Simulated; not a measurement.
# As4Sm2Ir2, a composed functional: a self-consistent calculation at fixed positions

Program: an electronic-structure code (development build), plane waves with its own PAW datasets. The cell is a known structure type with other elements put in, then strained and with its atoms displaced. It was generated, and needn't be a real material.

## Input

Lengths are in Å, energies in eV and positions fractional. Keys for the starting density, mixing and convergence are left out.

```yaml
crystal:
  lattice:
    - [4.123238, -0.118943, -0.062283]
    - [-0.118943, 4.19369, -0.023025]
    - [-0.132001, -0.048798, 8.914894]
  atoms:
    - { symbol: As, position: [0.31582, 0.264493, 0.821625] }
    - { symbol: As, position: [0.76709, 0.757997, 0.17746] }
    - { symbol: Sm, position: [0.702679, 0.709062, 0.74586] }
    - { symbol: Sm, position: [0.218028, 0.202541, 0.252359] }
    - { symbol: As, position: [0.737097, 0.251482, 0.484542] }
    - { symbol: As, position: [0.264359, 0.726609, 0.532807] }
    - { symbol: Ir, position: [0.795227, 0.307717, 0.001746] }
    - { symbol: Ir, position: [0.346132, 0.728685, 0.007855] }
kpoints:
  mp_grid: { grid: [5, 4, 2], shift: [0.5, 0.0, 0.0] }
magnetization:
  spin_polarized: false
scf:
  occupations: { method: fermi_dirac }
hamiltonian:
  pseudopotentials: { kind: paw }
  xc: { exchange: r2scan, correlation: pbe }
basis:
  ecutwfc: 500
```

## Result

- Free energy: -59857.7765 eV per cell, -7482.2221 eV per atom (its zero depends on the PAW datasets)
- Energy extrapolated to zero smearing: -59857.6443 eV per cell
- Valence electrons: 126
- k-points at the start of the run: 22
- Spin: not polarised

Electrons near each atom are the smooth valence density's integral over a sphere (radii in Å: As 1.40, Sm 1.40, Ir 1.40). The spheres may overlap, only waves up to 11 Å⁻¹ are summed, and the values aren't ionic charges.

| Atom | Electrons |
|---|---|
| As 1 | 14.39 |
| As 2 | 14.58 |
| Sm 3 | 14.02 |
| Sm 4 | 13.87 |
| As 5 | 13.98 |
| As 6 | 14.04 |
| Ir 7 | 16.17 |
| Ir 8 | 16.26 |

Long-wave Fourier components of the smooth valence density, as its integral over the cell times exp(-iG·r), in electrons:

| h k l | d, Å | Re | Im |
|---|---|---|---|
| 0 0 1 | 8.911 | 15.6 | 0.61 |
| 0 0 2 | 4.456 | 11.1 | -4.53 |
| 0 1 0 | 4.188 | -8.19 | 0.79 |
| 1 0 0 | 4.117 | -10.3 | 2.45 |
| 0 1 -1 | 3.808 | -1.63 | 8.48 |
| 1 0 -1 | 3.781 | -5.35 | 12.2 |
| 0 1 1 | 3.773 | -7.01 | -6.59 |
| 1 0 1 | 3.695 | -0.43 | -8.46 |
| 1 0 -2 | 3.071 | -11.1 | 5.14 |
| 0 1 -2 | 3.071 | -30.0 | -0.08 |
| 0 1 2 | 3.033 | 16.8 | -0.42 |
| 1 -1 0 | 3.024 | -0.28 | 3.19 |
| 1 0 2 | 2.979 | 7.28 | -1.24 |
| 0 0 3 | 2.970 | -16.5 | 0.93 |

This state isn't known to be the ground state.
